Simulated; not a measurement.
# C2KN2Se2, LDA: a self-consistent calculation at fixed positions

Program: an electronic-structure code (development build), plane waves with its own PAW datasets. The cell is a known structure type with other elements put in, then strained and with its atoms displaced. It was generated, and needn't be a real material.

## Input

Lengths are in Å, energies in eV and positions fractional. Keys for the starting density, mixing and convergence are left out.

```yaml
crystal:
  lattice:
    - [0.006533, 4.466921, 0.036065]
    - [5.856045, -2.22467, -0.058838]
    - [0.686005, -0.056217, -7.022478]
  atoms:
    - { symbol: C, position: [0.281567, 0.537494, 0.774233] }
    - { symbol: C, position: [0.75302, 0.487105, 0.209972] }
    - { symbol: K, position: [0.957094, 0.983196, 0.020082] }
    - { symbol: "N", position: [0.373168, 0.725727, 0.841172] }
    - { symbol: "N", position: [0.636167, 0.287933, 0.143247] }
    - { symbol: Se, position: [0.107803, 0.230632, 0.690333] }
    - { symbol: Se, position: [0.903771, 0.715361, 0.322914] }
kpoints:
  mp_grid: { grid: [4, 3, 3], shift: [0.0, 0.0, 0.0] }
magnetization:
  spin_polarized: false
scf:
  occupations: { method: fermi_dirac }
  lower_state_search: "off"
hamiltonian:
  pseudopotentials: { kind: paw }
  xc: lda
basis:
  ecutwfc: 420
```

## Result

- Free energy: -13491.3957 eV per cell, -1927.3422 eV per atom (its zero depends on the PAW datasets)
- Energy extrapolated to zero smearing: -13491.3097 eV per cell
- Valence electrons: 59
- k-points at the start of the run: 19
- Spin: not polarised

Electrons near each atom are the smooth valence density's integral over a sphere (radii in Å: C 1.06, K 1.40, N 1.02, Se 1.40). The spheres may overlap, only waves up to 11 Å⁻¹ are summed, and the values aren't ionic charges.

| Atom | Electrons |
|---|---|
| C 1 | 4.27 |
| C 2 | 4.53 |
| K 3 | 8.01 |
| N 4 | 5.04 |
| N 5 | 4.91 |
| Se 6 | 14.94 |
| Se 7 | 15.53 |

Long-wave Fourier components of the smooth valence density, as its integral over the cell times exp(-iG·r), in electrons:

| h k l | d, Å | Re | Im |
|---|---|---|---|
| 0 0 1 | 7.017 | 2.77 | -0.16 |
| 0 1 0 | 5.827 | -2.42 | 1.05 |
| 0 1 1 | 4.732 | 21.7 | 3.11 |
| 0 1 -1 | 4.270 | -10.9 | -3.89 |
| 1 0 0 | 4.177 | 20.4 | 1.22 |
| 1 -1 0 | 4.164 | 14.9 | -1.98 |
| 1 -1 -1 | 3.666 | 25.8 | -0.87 |
| 1 0 1 | 3.625 | 17.7 | 0.08 |
| 1 0 -1 | 3.555 | -27.9 | 3.55 |
| 0 0 2 | 3.508 | -17.4 | -0.73 |
| 1 -1 1 | 3.502 | -29.3 | 5.28 |
| 0 1 2 | 3.155 | -12.7 | -2.43 |
| 1 1 0 | 2.938 | -2.41 | -0.64 |
| 1 -2 0 | 2.925 | -5.25 | 7.38 |

This state isn't known to be the ground state.
